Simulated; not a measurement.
# O2Sm2Te, PBE: a self-consistent calculation at fixed positions

Program: an electronic-structure code (development build), plane waves with its own PAW datasets. The cell is strained, with displaced atoms. It was generated, and needn't be a real material.

## Input

Lengths are in Å, energies in eV and positions fractional. Keys for the starting density, mixing and convergence are left out.

```yaml
crystal:
  lattice:
    - [0.026469, 4.063504, -0.013196]
    - [4.050946, 0.026469, -0.030336]
    - [2.086716, 2.065869, -6.453387]
  atoms:
    - { symbol: O, position: [0.2637, 0.738838, 0.498307] }
    - { symbol: O, position: [0.723405, 0.252306, 0.513891] }
    - { symbol: Sm, position: [0.336143, 0.324062, 0.334338] }
    - { symbol: Sm, position: [0.671265, 0.633034, 0.680874] }
    - { symbol: Te, position: [0.99693, 0.009831, 0.996138] }
kpoints:
  mp_grid: { grid: [5, 5, 3], shift: [0.0, 0.0, 0.0] }
magnetization:
  spin_polarized: false
scf:
  occupations: { method: fermi_dirac }
  lower_state_search: "off"
hamiltonian:
  pseudopotentials: { kind: paw }
  xc: pbe
basis:
  ecutwfc: 420
```

## Result

- Free energy: -24603.7832 eV per cell, -4920.7566 eV per atom (its zero depends on the PAW datasets)
- Energy extrapolated to zero smearing: -24603.0346 eV per cell
- Valence electrons: 60
- k-points at the start of the run: 38
- Spin: not polarised

Electrons near each atom are the smooth valence density's integral over a sphere (radii in Å: O 0.95, Sm 1.40, Te 1.40). The spheres may overlap, only waves up to 11 Å⁻¹ are summed, and the values aren't ionic charges.

| Atom | Electrons |
|---|---|
| O 1 | 5.69 |
| O 2 | 5.69 |
| Sm 3 | 13.75 |
| Sm 4 | 13.76 |
| Te 5 | 14.13 |

Long-wave Fourier components of the smooth valence density, as its integral over the cell times exp(-iG·r), in electrons:

| h k l | d, Å | Re | Im |
|---|---|---|---|
| 0 0 1 | 6.431 | -9.89 | 1.39 |
| 1 0 1 | 3.881 | 0.76 | 1.33 |
| 0 1 1 | 3.880 | 2.44 | -1.33 |
| 1 0 0 | 3.867 | -0.39 | 0.42 |
| 0 1 0 | 3.847 | -0.91 | -2.33 |
| 0 0 2 | 3.216 | 8.86 | 0.78 |
| 0 1 2 | 2.966 | 25.2 | 0.60 |
| 1 0 2 | 2.959 | 26.0 | -1.39 |
| 1 0 -1 | 2.940 | 27.8 | 0.50 |
| 0 1 -1 | 2.923 | 25.6 | 2.25 |
| 1 1 1 | 2.887 | 16.8 | 0.63 |
| 1 -1 0 | 2.850 | 16.4 | -1.97 |
| 1 1 2 | 2.649 | 9.16 | -0.14 |
| 1 1 0 | 2.619 | 9.80 | -0.52 |

This state isn't known to be the ground state.
